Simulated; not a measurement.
# CdBrO, a composed functional: a self-consistent calculation at fixed positions

Program: an electronic-structure code (development build), plane waves with its own PAW datasets. The system is an isolated atom, molecule or cluster in a periodic box.

## Input

Lengths are in Å, energies in eV and positions fractional. Keys for the starting density, mixing and convergence are left out.

```yaml
crystal:
  lattice:
    - [9.739898, 0.0, 0.0]
    - [0.0, 10.379642, 0.0]
    - [0.0, 0.0, 12.791668]
  atoms:
    - { symbol: Cd, position: [0.487120205, 0.485218356, 0.470056442] }
    - { symbol: Br, position: [0.555041877, 0.582466643, 0.661197698] }
    - { symbol: O, position: [0.444958123, 0.417533357, 0.338802302] }
kpoints:
  mp_grid: { grid: [1, 1, 1], shift: [0.0, 0.0, 0.0] }
magnetization:
  spin_polarized: true
scf:
  occupations: { method: fermi_dirac, width: 0.0166 }
hamiltonian:
  pseudopotentials: { kind: paw }
  xc: { exchange: r2scan, correlation: pbesol }
basis:
  ecutwfc: 500
```

## Result

- Free energy: -11642.2588 eV per cell, -3880.7529 eV per atom (its zero depends on the PAW datasets)
- Energy extrapolated to zero smearing: -11642.2588 eV per cell
- Valence electrons: 33
- k-points at the start of the run: 1
- Spin: collinear
- Total spin moment of the cell: about 1.0 μB

Electrons near each atom are the smooth valence density's integral over a sphere (radii in Å: Cd 1.40, Br 1.40, O 0.95). The spheres may overlap, only waves up to 11 Å⁻¹ are summed, and the values aren't ionic charges. The spin moments are the program's own, from other spheres that don't overlap.

| Atom | Electrons | Spin moment, μB |
|---|---|---|
| Cd 1 | 18.84 | 0.03 |
| Br 2 | 6.00 | 0.00 |
| O 3 | 5.43 | 0.79 |

Long-wave Fourier components of the smooth valence density, as its integral over the cell times exp(-iG·r), in electrons:

| h k l | d, Å | Re | Im |
|---|---|---|---|
| 0 0 1 | 12.792 | -25.5 | -2.84 |
| 0 1 0 | 10.380 | -29.8 | -1.42 |
| 1 0 0 | 9.740 | -30.6 | -1.30 |
| 0 1 1 | 8.060 | 18.1 | 4.53 |
| 0 1 -1 | 8.060 | 29.2 | -1.56 |
| 1 0 1 | 7.749 | 20.1 | 4.37 |
| 1 0 -1 | 7.749 | 27.8 | -1.71 |
| 1 1 0 | 7.103 | 25.6 | 2.92 |
| 1 -1 0 | 7.103 | 29.9 | -0.17 |
| 0 0 2 | 6.396 | 11.3 | 6.20 |
| 1 1 1 | 6.210 | -12.9 | -6.01 |
| 1 1 -1 | 6.210 | -29.2 | 0.26 |
| 1 -1 1 | 6.210 | -25.1 | -3.03 |
| 1 -1 -1 | 6.210 | -21.7 | 3.37 |

This state isn't known to be the ground state.
